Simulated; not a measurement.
# Gd2Co2Cd2Se6, PBE: a self-consistent calculation at fixed positions

Program: an electronic-structure code (development build), plane waves with its own PAW datasets. The cell is a known structure type with other elements put in, then strained and with its atoms displaced. It was generated, and needn't be a real material.

## Input

Lengths are in Å, energies in eV and positions fractional. Keys for the starting density, mixing and convergence are left out.

```yaml
crystal:
  lattice:
    - [4.077491, 0.184736, -0.119963]
    - [1.696938, -6.975461, -0.040322]
    - [0.312771, 0.027703, -10.412054]
  atoms:
    - { symbol: Gd, position: [0.961038, 0.996954, 0.003213] }
    - { symbol: Gd, position: [0.995668, 0.009535, 0.491918] }
    - { symbol: Co, position: [0.750381, 0.506565, 0.749297] }
    - { symbol: Co, position: [0.212027, 0.4804, 0.250361] }
    - { symbol: Cd, position: [0.504123, 0.076788, 0.760486] }
    - { symbol: Cd, position: [0.566633, 0.89615, 0.259012] }
    - { symbol: Se, position: [0.390863, 0.212811, 0.960615] }
    - { symbol: Se, position: [0.633844, 0.739929, 0.470191] }
    - { symbol: Se, position: [0.598112, 0.761448, 0.044469] }
    - { symbol: Se, position: [0.40114, 0.241601, 0.539061] }
    - { symbol: Se, position: [0.05486, 0.865124, 0.750052] }
    - { symbol: Se, position: [0.888261, 0.131932, 0.239124] }
kpoints:
  mp_grid: { grid: [5, 3, 2], shift: [0.0, 0.0, 0.0] }
magnetization:
  spin_polarized: false
scf:
  occupations: { method: fermi_dirac }
  lower_state_search: "off"
hamiltonian:
  pseudopotentials: { kind: paw }
  xc: pbe
basis:
  ecutwfc: 420
```

## Result

- Free energy: -78224.7364 eV per cell, -6518.7280 eV per atom (its zero depends on the PAW datasets)
- Energy extrapolated to zero smearing: -78223.6241 eV per cell
- Valence electrons: 206
- k-points at the start of the run: 16
- Spin: not polarised

Electrons near each atom are the smooth valence density's integral over a sphere (radii in Å: Gd 1.40, Co 1.39, Cd 1.40, Se 1.40). The spheres may overlap, only waves up to 11 Å⁻¹ are summed, and the values aren't ionic charges.

| Atom | Electrons |
|---|---|
| Gd 1 | 16.30 |
| Gd 2 | 16.07 |
| Co 3 | 15.71 |
| Co 4 | 15.71 |
| Cd 5 | 19.12 |
| Cd 6 | 19.10 |
| Se 7 | 15.33 |
| Se 8 | 15.07 |
| Se 9 | 15.22 |
| Se 10 | 15.11 |
| Se 11 | 15.17 |
| Se 12 | 15.25 |

Long-wave Fourier components of the smooth valence density, as its integral over the cell times exp(-iG·r), in electrons:

| h k l | d, Å | Re | Im |
|---|---|---|---|
| 0 0 1 | 10.398 | 0.80 | -0.78 |
| 0 1 0 | 7.045 | 55.1 | 1.22 |
| 0 1 -1 | 5.836 | -3.15 | -1.75 |
| 0 1 1 | 5.829 | 14.0 | 0.51 |
| 0 0 2 | 5.199 | -13.5 | 0.89 |
| 0 1 -2 | 4.186 | 13.5 | -4.70 |
| 0 1 2 | 4.181 | 14.9 | 1.85 |
| 1 0 0 | 4.000 | -18.6 | 16.0 |
| 1 0 1 | 3.809 | -2.73 | -3.58 |
| 1 1 0 | 3.807 | -20.3 | 9.20 |
| 1 0 -1 | 3.662 | 0.79 | 3.68 |
| 1 1 1 | 3.640 | -0.77 | 4.57 |
| 0 2 0 | 3.523 | 13.8 | -3.22 |
| 1 1 -1 | 3.513 | -0.64 | -1.40 |

This state isn't known to be the ground state.
